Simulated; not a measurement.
# EuGe2Ni2, r2SCAN: a self-consistent calculation at fixed positions

Program: an electronic-structure code (development build), plane waves with its own PAW datasets. The cell is a known structure type with other elements put in, then strained and with its atoms displaced. It was generated, and needn't be a real material.

## Input

Lengths are in Å, energies in eV and positions fractional. Keys for the starting density, mixing and convergence are left out.

```yaml
crystal:
  lattice:
    - [0.005577, 3.983235, -0.011396]
    - [4.043741, 0.005577, 0.031349]
    - [1.985768, 2.008543, -5.007688]
  atoms:
    - { symbol: Eu, position: [0.016812, 0.00227, 0.01425] }
    - { symbol: Ge, position: [0.379346, 0.375554, 0.230723] }
    - { symbol: Ge, position: [0.64704, 0.583014, 0.806733] }
    - { symbol: Ni, position: [0.758896, 0.229322, 0.50374] }
    - { symbol: Ni, position: [0.265877, 0.757171, 0.507342] }
kpoints:
  mp_grid: { grid: [5, 5, 4], shift: [0.5, 0.0, 0.5] }
magnetization:
  spin_polarized: false
scf:
  occupations: { method: fermi_dirac }
  lower_state_search: standard
hamiltonian:
  pseudopotentials: { kind: paw }
  xc: r2scan
basis:
  ecutwfc: 500
```

## Result

- Free energy: -29071.4056 eV per cell, -5814.2811 eV per atom (its zero depends on the PAW datasets)
- Energy extrapolated to zero smearing: -29071.3160 eV per cell
- Valence electrons: 81
- k-points at the start of the run: 50
- Spin: not polarised

Electrons near each atom are the smooth valence density's integral over a sphere (radii in Å: Eu 1.40, Ge 1.40, Ni 1.38). The spheres may overlap, only waves up to 11 Å⁻¹ are summed, and the values aren't ionic charges.

| Atom | Electrons |
|---|---|
| Eu 1 | 14.81 |
| Ge 2 | 13.55 |
| Ge 3 | 13.46 |
| Ni 4 | 17.64 |
| Ni 5 | 17.64 |

Long-wave Fourier components of the smooth valence density, as its integral over the cell times exp(-iG·r), in electrons:

| h k l | d, Å | Re | Im |
|---|---|---|---|
| 0 0 1 | 5.017 | -13.3 | -0.74 |
| 0 1 0 | 3.771 | -3.10 | -2.31 |
| 0 1 1 | 3.730 | -8.51 | -1.43 |
| 1 0 1 | 3.709 | -6.60 | 1.49 |
| 1 0 0 | 3.695 | -3.75 | 0.05 |
| 1 1 1 | 2.842 | 1.04 | -1.34 |
| 1 -1 0 | 2.833 | 0.71 | -1.55 |
| 0 1 -1 | 2.597 | 13.2 | 2.21 |
| 1 0 2 | 2.569 | 10.9 | -3.49 |
| 0 1 2 | 2.558 | 18.2 | -2.42 |
| 1 0 -1 | 2.554 | 18.3 | 0.20 |
| 0 0 2 | 2.509 | 17.5 | 0.48 |
| 1 -1 1 | 2.483 | 38.7 | -7.53 |
| 1 1 0 | 2.480 | 33.5 | -1.74 |

This state isn't known to be the ground state.
